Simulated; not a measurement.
# BZr, PBE: a self-consistent calculation at fixed positions

Program: an electronic-structure code (development build), plane waves with its own PAW datasets. The cell is a known structure type with other elements put in, then strained and with its atoms displaced. It was generated, and needn't be a real material.

## Input

Lengths are in Å, energies in eV and positions fractional. Keys for the starting density, mixing and convergence are left out.

```yaml
crystal:
  lattice:
    - [2.893844, -0.02891, -0.022895]
    - [-0.02891, 2.818038, -0.01928]
    - [-0.022895, -0.01928, 2.929797]
  atoms:
    - { symbol: B, position: [0.608136, 0.530519, 0.524696] }
    - { symbol: Zr, position: [0.033153, 0.019738, 0.989898] }
kpoints:
  mp_grid: { grid: [6, 6, 6], shift: [0.0, 0.0, 0.5] }
magnetization:
  spin_polarized: false
scf:
  occupations: { method: fermi_dirac, width: 0.022 }
  lower_state_search: "off"
hamiltonian:
  pseudopotentials: { kind: paw }
  xc: pbe
basis:
  ecutwfc: 420
```

## Result

- Free energy: -4338.9855 eV per cell, -2169.4927 eV per atom (its zero depends on the PAW datasets)
- Energy extrapolated to zero smearing: -4338.9835 eV per cell
- Valence electrons: 15
- k-points at the start of the run: 108
- Spin: not polarised

Electrons near each atom are the smooth valence density's integral over a sphere (radii in Å: B 1.15, Zr 1.40). The spheres may overlap, only waves up to 11 Å⁻¹ are summed, and the values aren't ionic charges.

| Atom | Electrons |
|---|---|
| B 1 | 2.90 |
| Zr 2 | 10.65 |

Long-wave Fourier components of the smooth valence density, as its integral over the cell times exp(-iG·r), in electrons:

| h k l | d, Å | Re | Im |
|---|---|---|---|
| 0 0 1 | 2.929 | 4.48 | 0.61 |
| 1 0 0 | 2.893 | 4.61 | -0.28 |
| 0 1 0 | 2.817 | 4.24 | -0.43 |
| 1 0 -1 | 2.075 | 3.75 | -1.21 |
| 0 1 -1 | 2.045 | 3.75 | -0.62 |
| 1 0 1 | 2.042 | 3.54 | -0.90 |
| 1 -1 0 | 2.039 | 3.73 | -0.56 |
| 0 1 1 | 2.017 | 3.62 | -0.39 |
| 1 1 0 | 1.998 | 3.22 | -1.42 |
| 1 -1 -1 | 1.675 | 1.89 | -0.25 |
| 1 -1 1 | 1.673 | 1.96 | 0.03 |
| 1 1 -1 | 1.667 | 1.77 | -0.69 |
| 1 1 1 | 1.635 | 1.87 | -0.46 |
| 0 0 2 | 1.465 | 1.30 | 0.14 |

This state isn't known to be the ground state.
